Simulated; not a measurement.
# Ba2Co2S4, a composed functional +U: a self-consistent calculation at fixed positions

Program: an electronic-structure code (development build), plane waves with its own PAW datasets. The cell is strained, with displaced atoms. It was generated, and needn't be a real material.

## Input

Lengths are in Å, energies in eV and positions fractional. Keys for the starting density, mixing and convergence are left out.

```yaml
crystal:
  lattice:
    - [4.606835, -0.035749, 0.023282]
    - [-0.069864, 9.121792, -0.002983]
    - [-0.011288, -0.001257, 4.556473]
  atoms:
    - { symbol: Ba, position: [0.727627, 0.213277, 0.764111] }
    - { symbol: Ba, position: [0.256708, 0.791315, 0.234275] }
    - { symbol: Co, position: [0.788454, 0.602426, 0.726461] }
    - { symbol: Co, position: [0.253717, 0.40903, 0.260617] }
    - { symbol: S, position: [0.76877, 0.858165, 0.744162] }
    - { symbol: S, position: [0.258464, 0.158662, 0.216124] }
    - { symbol: S, position: [0.724582, 0.498781, 0.273283] }
    - { symbol: S, position: [0.222146, 0.511651, 0.786706] }
kpoints:
  mp_grid: { grid: [4, 2, 4], shift: [0.0, 0.5, 0.0] }
magnetization:
  spin_polarized: false
scf:
  occupations: { method: gaussian, width: 0.1288 }
  lower_state_search: "off"
hamiltonian:
  pseudopotentials: { kind: paw }
  xc: { exchange: r2scan, correlation: pbesol }
  hubbard:
    projectors: atomic
    sites: [{ species: Co, l: d, u: 5.51, j: 0.48 }]
basis:
  ecutwfc: 500
```

## Result

- Free energy: -25859.2117 eV per cell, -3232.4015 eV per atom (its zero depends on the PAW datasets)
- Energy extrapolated to zero smearing: -25859.1908 eV per cell
- Valence electrons: 78
- k-points at the start of the run: 16
- Spin: not polarised

Electrons near each atom are the smooth valence density's integral over a sphere (radii in Å: Ba 1.40, Co 1.39, S 1.32). The spheres may overlap, only waves up to 11 Å⁻¹ are summed, and the values aren't ionic charges.

| Atom | Electrons |
|---|---|
| Ba 1 | 7.34 |
| Ba 2 | 7.32 |
| Co 3 | 16.62 |
| Co 4 | 16.53 |
| S 5 | 5.35 |
| S 6 | 5.38 |
| S 7 | 5.44 |
| S 8 | 5.47 |

Eigenvalues of the Hubbard occupation matrices (for one spin):

- Co 3 3d: 0.35 0.71 0.97 0.98 0.99
- Co 4 3d: 0.33 0.70 0.98 0.98 0.99

Long-wave Fourier components of the smooth valence density, as its integral over the cell times exp(-iG·r), in electrons:

| h k l | d, Å | Re | Im |
|---|---|---|---|
| 0 1 0 | 9.121 | -27.1 | 0.91 |
| 1 0 0 | 4.606 | 2.47 | -0.48 |
| 0 2 0 | 4.561 | 5.52 | -0.73 |
| 0 0 1 | 4.556 | -0.92 | -0.07 |
| 1 -1 0 | 4.138 | 9.41 | -2.32 |
| 1 1 0 | 4.087 | -14.5 | 4.41 |
| 0 1 -1 | 4.077 | 15.4 | -2.46 |
| 0 1 1 | 4.075 | -9.91 | -0.49 |
| 1 -2 0 | 3.266 | -20.0 | 1.45 |
| 1 0 1 | 3.244 | -33.8 | 1.63 |
| 1 0 -1 | 3.235 | 32.9 | -7.56 |
| 0 2 -1 | 3.224 | -24.1 | 1.66 |
| 0 2 1 | 3.223 | 21.0 | -1.08 |
| 1 2 0 | 3.216 | 22.7 | -3.98 |

This state isn't known to be the ground state.
